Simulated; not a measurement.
# Zr6Al2Fe, r2SCAN +U: a self-consistent calculation at fixed positions

Program: an electronic-structure code (development build), plane waves with its own PAW datasets. The cell is a crystal's, with a point defect. It was generated, and needn't be a real material.

## Input

Lengths are in Å, energies in eV and positions fractional. Keys for the starting density, mixing and convergence are left out.

```yaml
crystal:
  lattice:
    - [7.831819, 0.024773, 0.016243]
    - [-3.894455, 6.782079, -0.013869]
    - [0.006891, -0.002816, 3.328014]
  atoms:
    - { symbol: Zr, position: [0.265853, 0.01143, 0.490946] }
    - { symbol: Zr, position: [0.781108, 0.754873, 0.495812] }
    - { symbol: Al, position: [0.995258, 0.249019, 0.487757] }
    - { symbol: Zr, position: [0.339947, 0.673299, 0.530336] }
    - { symbol: Al, position: [0.690223, 0.336135, 0.497295] }
    - { symbol: Fe, position: [0.010664, 0.996239, 0.030137] }
    - { symbol: Zr, position: [0.624177, 0.023749, 0.989518] }
    - { symbol: Zr, position: [0.407283, 0.389335, 0.009198] }
    - { symbol: Zr, position: [0.002283, 0.621208, 0.979824] }
kpoints:
  mp_grid: { grid: [3, 3, 5], shift: [0.5, 0.5, 0.5] }
magnetization:
  spin_polarized: false
scf:
  occupations: { method: fermi_dirac }
  lower_state_search: "off"
hamiltonian:
  pseudopotentials: { kind: paw }
  xc: r2scan
  hubbard:
    projectors: all-electron-ortho-atomic
    sites: [{ species: Fe, l: d, u: 6.62, j: 0.8 }]
basis:
  ecutwfc: 500
```

## Result

- Free energy: -30731.9827 eV per cell, -3414.6647 eV per atom (its zero depends on the PAW datasets)
- Energy extrapolated to zero smearing: -30731.8691 eV per cell
- Valence electrons: 94
- k-points at the start of the run: 23
- Spin: not polarised

Electrons near each atom are the smooth valence density's integral over a sphere (radii in Å: Zr 1.40, Al 1.40, Fe 1.40). The spheres may overlap, only waves up to 11 Å⁻¹ are summed, and the values aren't ionic charges.

| Atom | Electrons |
|---|---|
| Zr 1 | 10.21 |
| Zr 2 | 10.23 |
| Al 3 | 2.04 |
| Zr 4 | 10.21 |
| Al 5 | 2.31 |
| Fe 6 | 16.12 |
| Zr 7 | 10.06 |
| Zr 8 | 10.01 |
| Zr 9 | 10.15 |

Eigenvalues of the Hubbard occupation matrices (for one spin):

- Fe 6 3d: 0.36 0.50 0.86 0.88 0.92

Long-wave Fourier components of the smooth valence density, as its integral over the cell times exp(-iG·r), in electrons:

| h k l | d, Å | Re | Im |
|---|---|---|---|
| 1 0 0 | 6.804 | 6.18 | -6.22 |
| 0 1 0 | 6.794 | 14.4 | 13.8 |
| 1 -1 0 | 6.767 | 12.5 | -6.08 |
| 1 1 0 | 3.932 | 5.27 | 10.6 |
| 2 -1 0 | 3.916 | 5.45 | -9.62 |
| 1 -2 0 | 3.910 | 8.36 | 0.08 |
| 2 0 0 | 3.402 | 6.18 | 7.13 |
| 0 2 0 | 3.397 | 15.1 | -6.89 |
| 2 -2 0 | 3.383 | 16.4 | -10.4 |
| 0 0 1 | 3.328 | 10.3 | -0.83 |
| 1 0 1 | 2.993 | 10.5 | 2.45 |
| 1 -1 1 | 2.992 | 4.49 | -4.51 |
| 0 1 -1 | 2.991 | 6.84 | -7.03 |
| 0 1 1 | 2.987 | 3.82 | -12.9 |

This state isn't known to be the ground state.
